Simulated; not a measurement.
# OCSH2, a composed functional: a self-consistent calculation at fixed positions

Program: an electronic-structure code (development build), plane waves with its own PAW datasets. The system is an isolated atom, molecule or cluster in a periodic box.

## Input

Lengths are in Å, energies in eV and positions fractional. Keys for the starting density, mixing and convergence are left out.

```yaml
crystal:
  lattice:
    - [9.737875, 0.0, 0.0]
    - [0.0, 8.881137, 0.0]
    - [0.0, 0.0, 10.48014]
  atoms:
    - { symbol: O, position: [0.544367777, 0.431490797, 0.582301732] }
    - { symbol: C, position: [0.494683258, 0.521360207, 0.48560809] }
    - { symbol: S, position: [0.591968082, 0.561560247, 0.365656287] }
    - { symbol: H, position: [0.606471741, 0.485442774, 0.634343713] }
    - { symbol: H, position: [0.393528259, 0.568509203, 0.48889014] }
kpoints:
  mp_grid: { grid: [1, 1, 1], shift: [0, 0, 0] }
magnetization:
  spin_polarized: false
scf:
  occupations: { method: cold, width: 0.0172 }
hamiltonian:
  pseudopotentials: { kind: paw }
  xc: { preset: r2scan0, exx: 0.101 }
basis:
  ecutwfc: 500
```

## Result

- Free energy: -1755.6493 eV per cell, -351.1299 eV per atom (its zero depends on the PAW datasets)
- Valence electrons: 18
- k-points at the start of the run: 1
- Spin: not polarised

Electrons near each atom are the smooth valence density's integral over a sphere (radii in Å: O 0.95, C 1.06, S 1.32, H 0.66). The spheres may overlap, only waves up to 11 Å⁻¹ are summed, and the values aren't ionic charges.

| Atom | Electrons |
|---|---|
| O 1 | 6.04 |
| C 2 | 4.61 |
| S 3 | 5.64 |
| H 4 | 1.09 |
| H 5 | 0.90 |

Long-wave Fourier components of the smooth valence density, as its integral over the cell times exp(-iG·r), in electrons:

| h k l | d, Å | Re | Im |
|---|---|---|---|
| 0 0 1 | 10.480 | -14.2 | -1.16 |
| 1 0 0 | 9.738 | -15.5 | 4.52 |
| 0 1 0 | 8.881 | -15.7 | 0.34 |
| 1 0 1 | 7.134 | 13.3 | -2.54 |
| 1 0 -1 | 7.134 | 11.4 | -3.50 |
| 0 1 1 | 6.776 | 15.3 | 0.92 |
| 0 1 -1 | 6.776 | 9.59 | -0.76 |
| 1 1 0 | 6.562 | 13.5 | -3.84 |
| 1 -1 0 | 6.562 | 13.6 | -3.87 |
| 1 1 1 | 5.562 | -14.3 | 3.04 |
| 1 1 -1 | 5.562 | -7.85 | 1.52 |
| 1 -1 1 | 5.562 | -9.04 | 1.57 |
| 1 -1 -1 | 5.562 | -12.3 | 4.19 |
| 0 0 2 | 5.240 | 6.17 | -0.12 |

This state isn't known to be the ground state.
